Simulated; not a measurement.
# LuN, RPBE: a self-consistent calculation at fixed positions

Program: an electronic-structure code (development build), plane waves with its own PAW datasets. The cell is a known structure type with other elements put in, at an estimated volume. It was generated, and needn't be a real material.

## Input

Lengths are in Å, energies in eV and positions fractional. Keys for the starting density, mixing and convergence are left out.

```yaml
crystal:
  lattice:
    - [0.0, 2.38585, 2.38585]
    - [2.38585, 0.0, 2.38585]
    - [2.38585, 2.38585, 0.0]
  atoms:
    - { symbol: Lu, position: [0.0, 0.0, 0.0] }
    - { symbol: "N", position: [0.5, 0.5, 0.5] }
kpoints:
  mp_grid: { grid: [6, 6, 6], shift: [0.0, 0.0, 0.0] }
magnetization:
  spin_polarized: false
scf:
  occupations: { method: fermi_dirac, width: 0.022 }
  lower_state_search: "off"
hamiltonian:
  pseudopotentials: { kind: paw }
  xc: rpbe
basis:
  ecutwfc: 420
```

## Result

- Free energy: -15133.6350 eV per cell, -7566.8175 eV per atom (its zero depends on the PAW datasets)
- Energy extrapolated to zero smearing: -15133.6346 eV per cell
- Valence electrons: 30
- k-points at the start of the run: 16
- Spin: not polarised

Electrons near each atom are the smooth valence density's integral over a sphere (radii in Å: Lu 1.40, N 1.02). The spheres may overlap, only waves up to 11 Å⁻¹ are summed, and the values aren't ionic charges.

| Atom | Electrons |
|---|---|
| Lu 1 | 23.10 |
| N 2 | 4.88 |

Long-wave Fourier components of the smooth valence density, as its integral over the cell times exp(-iG·r), in electrons:

| h k l | d, Å | Re | Im |
|---|---|---|---|
| 0 0 1 | 2.755 | 13.1 | 0.00 |
| 0 1 0 | 2.755 | 13.1 | 0.00 |
| 1 0 0 | 2.755 | 13.1 | 0.00 |
| 1 1 1 | 2.755 | 13.1 | 0.00 |
| 0 1 1 | 2.386 | 17.5 | 0.00 |
| 1 0 1 | 2.386 | 17.5 | 0.00 |
| 1 1 0 | 2.386 | 17.5 | 0.00 |
| 0 1 -1 | 1.687 | 11.6 | 0.00 |
| 1 0 -1 | 1.687 | 11.6 | 0.00 |
| 1 1 2 | 1.687 | 11.6 | 0.00 |
| 1 2 1 | 1.687 | 11.6 | 0.00 |
| 1 -1 0 | 1.687 | 11.6 | 0.00 |
| 2 1 1 | 1.687 | 11.6 | 0.00 |
| 0 1 2 | 1.439 | 7.12 | 0.00 |

This state isn't known to be the ground state.
